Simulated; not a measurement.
# PtCoF6, PBE: a self-consistent calculation at fixed positions

Program: an electronic-structure code (development build), plane waves with its own PAW datasets. The cell matches entry 1536613 of the Crystallography Open Database, at 0.977 times its volume per atom.

## Input

Lengths are in Å, energies in eV and positions fractional. Keys for the starting density, mixing and convergence are left out.

```yaml
crystal:
  lattice:
    - [4.961545, 0.0, 0.0]
    - [-2.480772, 4.296827, 0.0]
    - [0.0, -2.864548, 4.567926]
  atoms:
    - { symbol: Pt, position: [0.0, 0.0, 0.0] }
    - { symbol: Co, position: [0.5, 1.0, 0.5] }
    - { symbol: F, position: [0.236, 0.876, 0.751] }
    - { symbol: F, position: [0.875, 0.111, 0.751] }
    - { symbol: F, position: [0.64, 0.515, 0.751] }
    - { symbol: F, position: [0.764, 0.124, 0.249] }
    - { symbol: F, position: [0.125, 0.889, 0.249] }
    - { symbol: F, position: [0.36, 0.485, 0.249] }
kpoints:
  mp_grid: { grid: [5, 5, 4], shift: [0.0, 0.0, 0.0] }
magnetization:
  spin_polarized: false
scf:
  occupations: { method: fermi_dirac }
  lower_state_search: "off"
hamiltonian:
  pseudopotentials: { kind: paw }
  xc: pbe
basis:
  ecutwfc: 420
```

## Result

- Free energy: -22493.0159 eV per cell, -2811.6270 eV per atom (its zero depends on the PAW datasets)
- Energy extrapolated to zero smearing: -22492.9209 eV per cell
- Valence electrons: 77
- k-points at the start of the run: 51
- Spin: not polarised

Electrons near each atom are the smooth valence density's integral over a sphere (radii in Å: Pt 1.40, Co 1.39, F 0.96). The spheres may overlap, only waves up to 11 Å⁻¹ are summed, and the values aren't ionic charges.

| Atom | Electrons |
|---|---|
| Pt 1 | 18.24 |
| Co 2 | 16.89 |
| F 3 | 6.78 |
| F 4 | 6.78 |
| F 5 | 6.78 |
| F 6 | 6.78 |
| F 7 | 6.78 |
| F 8 | 6.78 |

Long-wave Fourier components of the smooth valence density, as its integral over the cell times exp(-iG·r), in electrons:

| h k l | d, Å | Re | Im |
|---|---|---|---|
| 0 0 1 | 4.568 | -0.37 | 0.00 |
| 0 1 -1 | 4.100 | 1.05 | 0.00 |
| 1 0 0 | 4.100 | 1.05 | 0.00 |
| 1 -1 0 | 4.100 | 1.05 | 0.00 |
| 0 1 0 | 3.640 | 31.3 | 0.00 |
| 1 -1 1 | 3.640 | 31.3 | 0.00 |
| 1 0 -1 | 3.640 | 31.3 | 0.00 |
| 0 1 -2 | 2.679 | 16.3 | 0.00 |
| 1 0 1 | 2.679 | 16.3 | 0.00 |
| 1 -1 -1 | 2.679 | 16.3 | 0.00 |
| 1 -2 1 | 2.481 | 6.75 | 0.00 |
| 1 1 -1 | 2.481 | 6.75 | 0.00 |
| 2 -1 0 | 2.481 | 6.75 | 0.00 |
| 0 1 1 | 2.311 | -4.08 | 0.00 |

This state isn't known to be the ground state.
